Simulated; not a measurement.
# Mn4Ge4Y4, PBE: a self-consistent calculation at fixed positions

Program: an electronic-structure code (development build), plane waves with its own PAW datasets. The cell matches entry 1533963 of the Crystallography Open Database, at 1.020 times its volume per atom.

## Input

Lengths are in Å, energies in eV and positions fractional. Keys for the starting density, mixing and convergence are left out.

```yaml
crystal:
  lattice:
    - [7.089711, 0.0, 0.0]
    - [0.0, 4.134239, 0.0]
    - [0.0, 0.0, 8.224185]
  atoms:
    - { symbol: Mn, position: [0.151, 0.25, 0.053] }
    - { symbol: Mn, position: [0.349, 0.75, 0.553] }
    - { symbol: Mn, position: [0.651, 0.25, 0.447] }
    - { symbol: Mn, position: [0.849, 0.75, 0.947] }
    - { symbol: Ge, position: [0.271, 0.25, 0.369] }
    - { symbol: Ge, position: [0.229, 0.75, 0.869] }
    - { symbol: Ge, position: [0.771, 0.25, 0.131] }
    - { symbol: Ge, position: [0.729, 0.75, 0.631] }
    - { symbol: "Y", position: [0.024, 0.25, 0.683] }
    - { symbol: "Y", position: [0.476, 0.75, 0.183] }
    - { symbol: "Y", position: [0.524, 0.25, 0.817] }
    - { symbol: "Y", position: [0.976, 0.75, 0.317] }
kpoints:
  mp_grid: { grid: [3, 4, 3], shift: [0.0, 0.5, 0.5] }
magnetization:
  spin_polarized: false
scf:
  occupations: { method: cold, width: 0.0745 }
  lower_state_search: "off"
hamiltonian:
  pseudopotentials: { kind: paw }
  xc: pbe
basis:
  ecutwfc: 420
```

## Result

- Free energy: -48172.4742 eV per cell, -4014.3729 eV per atom (its zero depends on the PAW datasets)
- Energy extrapolated to zero smearing: -48172.4665 eV per cell
- Valence electrons: 160
- k-points at the start of the run: 8
- Spin: not polarised

Electrons near each atom are the smooth valence density's integral over a sphere (radii in Å: Mn 1.40, Ge 1.40, Y 1.40). The spheres may overlap, only waves up to 11 Å⁻¹ are summed, and the values aren't ionic charges.

| Atom | Electrons |
|---|---|
| Mn 1 | 14.28 |
| Mn 2 | 14.28 |
| Mn 3 | 14.28 |
| Mn 4 | 14.28 |
| Ge 5 | 13.07 |
| Ge 6 | 13.07 |
| Ge 7 | 13.07 |
| Ge 8 | 13.07 |
| Y 9 | 8.89 |
| Y 10 | 8.89 |
| Y 11 | 8.89 |
| Y 12 | 8.89 |

Long-wave Fourier components of the smooth valence density, as the integral over the cell of the density times exp(-iG·r), in electrons:

| h k l | d, Å | Re | Im |
|---|---|---|---|
| 1 0 1 | 5.370 | 19.9 | 0.00 |
| 1 0 -1 | 5.370 | 19.9 | 0.00 |
| 0 0 2 | 4.112 | 16.1 | 0.00 |
| 0 1 1 | 3.694 | -23.3 | 0.00 |
| 0 1 -1 | 3.694 | 23.3 | 0.00 |
| 1 0 2 | 3.557 | 16.2 | 0.00 |
| 1 0 -2 | 3.557 | -16.2 | 0.00 |
| 2 0 0 | 3.545 | -31.8 | 0.00 |
| 1 1 1 | 3.276 | -4.94 | 0.00 |
| 1 1 -1 | 3.276 | -4.94 | 0.00 |
| 1 -1 1 | 3.276 | 4.94 | 0.00 |
| 1 -1 -1 | 3.276 | 4.94 | 0.00 |
| 2 0 1 | 3.255 | 0.57 | 0.00 |
| 2 0 -1 | 3.255 | -0.57 | 0.00 |

This state isn't known to be the ground state. Spin polarisation was switched off, and a magnetic state may lie much lower.
